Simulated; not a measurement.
# CoCl2O2H4CuMo2, a composed functional: a self-consistent calculation at fixed positions

Program: an electronic-structure code (development build), plane waves with its own PAW datasets. The cell is a stack of two films. It was generated, and needn't be a real material.

## Input

Lengths are in Å, energies in eV and positions fractional. Keys for the starting density, mixing and convergence are left out.

```yaml
crystal:
  lattice:
    - [3.404656, 0.008707, -0.003347]
    - [1.060546, 5.021864, -0.002015]
    - [-0.009711, -0.001938, 9.882447]
  atoms:
    - { symbol: Co, position: [0.487162, 0.912585, 0.457757] }
    - { symbol: Cl, position: [0.923171, 0.134207, 0.615914] }
    - { symbol: Cl, position: [0.00243, 0.737079, 0.302439] }
    - { symbol: O, position: [0.423396, 0.214286, 0.300686] }
    - { symbol: O, position: [0.511544, 0.646826, 0.613889] }
    - { symbol: H, position: [0.263065, 0.346328, 0.299483] }
    - { symbol: H, position: [0.601422, 0.228344, 0.212758] }
    - { symbol: H, position: [0.690735, 0.517755, 0.616437] }
    - { symbol: H, position: [0.206891, 0.787184, 0.050567] }
    - { symbol: Cu, position: [0.904198, 0.821023, 0.750661] }
    - { symbol: Mo, position: [0.198298, 0.227309, 0.844611] }
    - { symbol: Mo, position: [0.458559, 0.699933, 0.925653] }
kpoints:
  mp_grid: { grid: [5, 4, 2], shift: [0.5, 0.0, 0.5] }
magnetization:
  spin_polarized: false
scf:
  occupations: { method: fermi_dirac }
  lower_state_search: "off"
hamiltonian:
  pseudopotentials: { kind: paw }
  xc: { exchange: b88, correlation: lyp }
basis:
  ecutwfc: 420
```

## Result

- Free energy: -25069.4655 eV per cell, -2089.1221 eV per atom (its zero depends on the PAW datasets)
- Energy extrapolated to zero smearing: -25069.2967 eV per cell
- Valence electrons: 94
- k-points at the start of the run: 20
- Spin: not polarised

Electrons near each atom are the smooth valence density's integral over a sphere (radii in Å: Co 1.39, Cl 1.28, O 0.95, H 0.66, Cu 1.40, Mo 1.40). The spheres may overlap, only waves up to 11 Å⁻¹ are summed, and the values aren't ionic charges.

| Atom | Electrons |
|---|---|
| Co 1 | 16.30 |
| Cl 2 | 6.42 |
| Cl 3 | 6.22 |
| O 4 | 6.10 |
| O 5 | 5.96 |
| H 6 | 1.73 |
| H 7 | 0.80 |
| H 8 | 1.64 |
| H 9 | 0.80 |
| Cu 10 | 18.93 |
| Mo 11 | 12.35 |
| Mo 12 | 12.69 |

Long-wave Fourier components of the smooth valence density, as its integral over the cell times exp(-iG·r), in electrons:

| h k l | d, Å | Re | Im |
|---|---|---|---|
| 0 0 1 | 9.882 | -9.80 | 25.8 |
| 0 1 0 | 5.019 | 18.5 | 22.9 |
| 0 0 2 | 4.941 | -9.48 | 21.5 |
| 0 1 -1 | 4.476 | -3.06 | -6.66 |
| 0 1 1 | 4.474 | -23.6 | -1.01 |
| 0 1 -2 | 3.522 | 1.43 | -3.10 |
| 0 1 2 | 3.521 | -0.17 | 8.17 |
| 1 0 0 | 3.329 | -8.02 | -3.37 |
| 0 0 3 | 3.294 | -3.46 | -1.47 |
| 1 0 -1 | 3.157 | 14.0 | -20.8 |
| 1 0 1 | 3.153 | 2.67 | 7.05 |
| 1 1 0 | 3.088 | -11.8 | -0.73 |
| 1 1 -1 | 2.949 | 6.89 | -1.87 |
| 1 1 1 | 2.946 | 7.36 | 4.98 |

This state isn't known to be the ground state.
